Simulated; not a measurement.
# PtH, a composed functional: a self-consistent calculation at fixed positions

Program: an electronic-structure code (development build), plane waves with its own PAW datasets. The cell is a known structure type with other elements put in, then strained and with its atoms displaced. It was generated, and needn't be a real material.

## Input

Lengths are in Å, energies in eV and positions fractional. Keys for the starting density, mixing and convergence are left out.

```yaml
crystal:
  lattice:
    - [-0.008474, 2.073728, 2.085096]
    - [2.073481, -0.007515, 2.084137]
    - [2.073951, 2.073239, -0.007985]
  atoms:
    - { symbol: Pt, position: [0.960338, 0.000661, 0.044284] }
    - { symbol: H, position: [0.482784, 0.656389, 0.413339] }
kpoints:
  mp_grid: { grid: [7, 7, 7], shift: [0.0, 0.0, 0.0] }
magnetization:
  spin_polarized: false
scf:
  occupations: { method: fermi_dirac }
  lower_state_search: "off"
hamiltonian:
  pseudopotentials: { kind: paw }
  xc: { exchange: { rpw86: 0.89, rpbe: 0.11 }, correlation: lyp }
basis:
  ecutwfc: 420
```

## Result

- Free energy: -12594.9522 eV per cell, -6297.4761 eV per atom (its zero depends on the PAW datasets)
- Energy extrapolated to zero smearing: -12594.9436 eV per cell
- Valence electrons: 19
- k-points at the start of the run: 172
- Spin: not polarised

Electrons near each atom are the smooth valence density's integral over a sphere (radii in Å: Pt 1.40, H 0.66). The spheres may overlap, only waves up to 11 Å⁻¹ are summed, and the values aren't ionic charges.

| Atom | Electrons |
|---|---|
| Pt 1 | 17.12 |
| H 2 | 0.70 |

Long-wave Fourier components of the smooth valence density, as its integral over the cell times exp(-iG·r), in electrons:

| h k l | d, Å | Re | Im |
|---|---|---|---|
| 1 0 0 | 2.407 | 7.75 | 2.06 |
| 0 0 1 | 2.406 | 7.74 | -2.64 |
| 0 1 0 | 2.406 | 8.23 | 0.43 |
| 1 1 1 | 2.394 | 7.98 | -0.10 |
| 1 1 0 | 2.089 | 6.95 | 1.35 |
| 0 1 1 | 2.078 | 6.94 | -2.08 |
| 1 0 1 | 2.077 | 7.16 | 0.06 |
| 1 0 -1 | 1.476 | 2.96 | 1.49 |
| 0 1 -1 | 1.475 | 3.04 | 0.63 |
| 1 -1 0 | 1.472 | 3.14 | 1.00 |
| 2 1 1 | 1.470 | 3.32 | 0.61 |
| 1 2 1 | 1.470 | 3.19 | -0.35 |
| 1 1 2 | 1.466 | 3.18 | -0.89 |
| 1 1 -1 | 1.260 | 1.59 | 1.05 |

This state isn't known to be the ground state.
